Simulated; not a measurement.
# O2CrBr4, RPBE: a self-consistent calculation at fixed positions

Program: an electronic-structure code (development build), plane waves with its own PAW datasets. The cell is a known structure type with other elements put in, at an estimated volume. It was generated, and needn't be a real material.

## Input

Lengths are in Å, energies in eV and positions fractional. Keys for the starting density, mixing and convergence are left out.

```yaml
crystal:
  lattice:
    - [0.0, 4.689194, 0.0]
    - [4.689194, 0.0, 0.0]
    - [2.344597, 2.344597, -7.190189]
  atoms:
    - { symbol: O, position: [0.362, 0.362, 0.276] }
    - { symbol: O, position: [0.638, 0.638, 0.724] }
    - { symbol: Cr, position: [0.0, 0.0, 0.0] }
    - { symbol: Br, position: [0.6544, 0.1544, 0.6912] }
    - { symbol: Br, position: [0.1544, 0.6544, 0.6912] }
    - { symbol: Br, position: [0.3456, 0.8456, 0.3088] }
    - { symbol: Br, position: [0.8456, 0.3456, 0.3088] }
kpoints:
  mp_grid: { grid: [4, 4, 3], shift: [0.0, 0.0, 0.0] }
magnetization:
  spin_polarized: false
scf:
  occupations: { method: gaussian, width: 0.1276 }
  lower_state_search: "off"
hamiltonian:
  pseudopotentials: { kind: paw }
  xc: rpbe
basis:
  ecutwfc: 420
```

## Result

- Free energy: -15666.2264 eV per cell, -2238.0323 eV per atom (its zero depends on the PAW datasets)
- Energy extrapolated to zero smearing: -15666.1972 eV per cell
- Valence electrons: 54
- k-points at the start of the run: 17
- Spin: not polarised

Electrons near each atom are the smooth valence density's integral over a sphere (radii in Å: O 0.95, Cr 1.40, Br 1.40). The spheres may overlap, only waves up to 11 Å⁻¹ are summed, and the values aren't ionic charges.

| Atom | Electrons |
|---|---|
| O 1 | 5.32 |
| O 2 | 5.32 |
| Cr 3 | 12.43 |
| Br 4 | 5.91 |
| Br 5 | 5.91 |
| Br 6 | 5.91 |
| Br 7 | 5.91 |

Long-wave Fourier components of the smooth valence density, as its integral over the cell times exp(-iG·r), in electrons:

| h k l | d, Å | Re | Im |
|---|---|---|---|
| 0 0 1 | 7.190 | 2.32 | 0.00 |
| 0 1 0 | 4.458 | 4.43 | 0.00 |
| 0 1 1 | 4.458 | 4.43 | 0.00 |
| 1 0 0 | 4.458 | 4.43 | 0.00 |
| 1 0 1 | 4.458 | 4.43 | 0.00 |
| 0 0 2 | 3.595 | -9.65 | 0.00 |
| 0 1 2 | 3.352 | 17.6 | 0.00 |
| 0 1 -1 | 3.352 | 17.6 | 0.00 |
| 1 0 2 | 3.352 | 17.6 | 0.00 |
| 1 0 -1 | 3.352 | 17.6 | 0.00 |
| 1 1 1 | 3.316 | 6.01 | 0.00 |
| 1 -1 0 | 3.316 | 6.01 | 0.00 |
| 1 1 0 | 3.011 | 11.9 | 0.00 |
| 1 1 2 | 3.011 | 11.9 | 0.00 |

This state isn't known to be the ground state.
